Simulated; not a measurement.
# SbAgLi2, HSE06: a self-consistent calculation at fixed positions

Program: an electronic-structure code (development build), plane waves with its own PAW datasets. The cell is a crystal's, with a point defect. It was generated, and needn't be a real material.

## Input

Lengths are in Å, energies in eV and positions fractional. Keys for the starting density, mixing and convergence are left out.

```yaml
crystal:
  lattice:
    - [0.016764, 3.398884, 3.352273]
    - [3.396272, -0.00559, 3.374628]
    - [3.330649, 3.355615, 0.060033]
  atoms:
    - { symbol: Sb, position: [0.758858, 0.759137, 0.758365] }
    - { symbol: Ag, position: [0.004899, 0.985064, 0.038951] }
    - { symbol: Li, position: [0.269499, 0.285664, 0.216207] }
    - { symbol: Li, position: [0.511596, 0.505289, 0.501731] }
kpoints:
  mp_grid: { grid: [3, 3, 3], shift: [0, 0, 0] }
magnetization:
  spin_polarized: false
scf:
  occupations: { method: fermi_dirac, width: 0.0773 }
hamiltonian:
  pseudopotentials: { kind: paw }
  xc: hse06
basis:
  ecutwfc: 420
```

## Result

The hybrid ran on the mesh above. Its free energy and density were then corrected to a 5×5×5 mesh, by adding the change that a PBE run showed between the two meshes.

- Free energy: -14494.1020 eV per cell, -3623.5255 eV per atom (its zero depends on the PAW datasets)
- Valence electrons: 40
- k-points at the start of the run: 14
- Spin: not polarised

Electrons near each atom are the smooth valence density's integral over a sphere (radii in Å: Sb 1.40, Ag 1.40, Li 1.40). The spheres may overlap, only waves up to 11 Å⁻¹ are summed, and the values aren't ionic charges.

| Atom | Electrons |
|---|---|
| Sb 1 | 13.17 |
| Ag 2 | 18.09 |
| Li 3 | 2.53 |
| Li 4 | 2.63 |

Long-wave Fourier components of the smooth valence density, as the integral over the cell of the density times exp(-iG·r), in electrons:

| h k l | d, Å | Re | Im |
|---|---|---|---|
| 0 1 0 | 3.911 | 12.8 | 10.2 |
| 1 1 1 | 3.903 | 10.9 | -11.0 |
| 1 0 0 | 3.876 | 13.0 | 8.36 |
| 0 0 1 | 3.810 | 13.1 | 5.05 |
| 1 0 1 | 3.380 | 3.48 | -3.02 |
| 0 1 1 | 3.354 | 3.83 | -1.05 |
| 1 1 0 | 3.333 | 4.07 | 2.41 |
| 1 -1 0 | 2.398 | 20.7 | -1.18 |
| 1 2 1 | 2.394 | 20.4 | -3.28 |
| 2 1 1 | 2.387 | 20.2 | -4.45 |
| 1 1 2 | 2.363 | 19.4 | -5.83 |
| 0 1 -1 | 2.359 | 19.7 | 2.65 |
| 1 0 -1 | 2.335 | 19.9 | 1.50 |
| 2 0 1 | 2.044 | 5.81 | -6.75 |

This state isn't known to be the ground state.
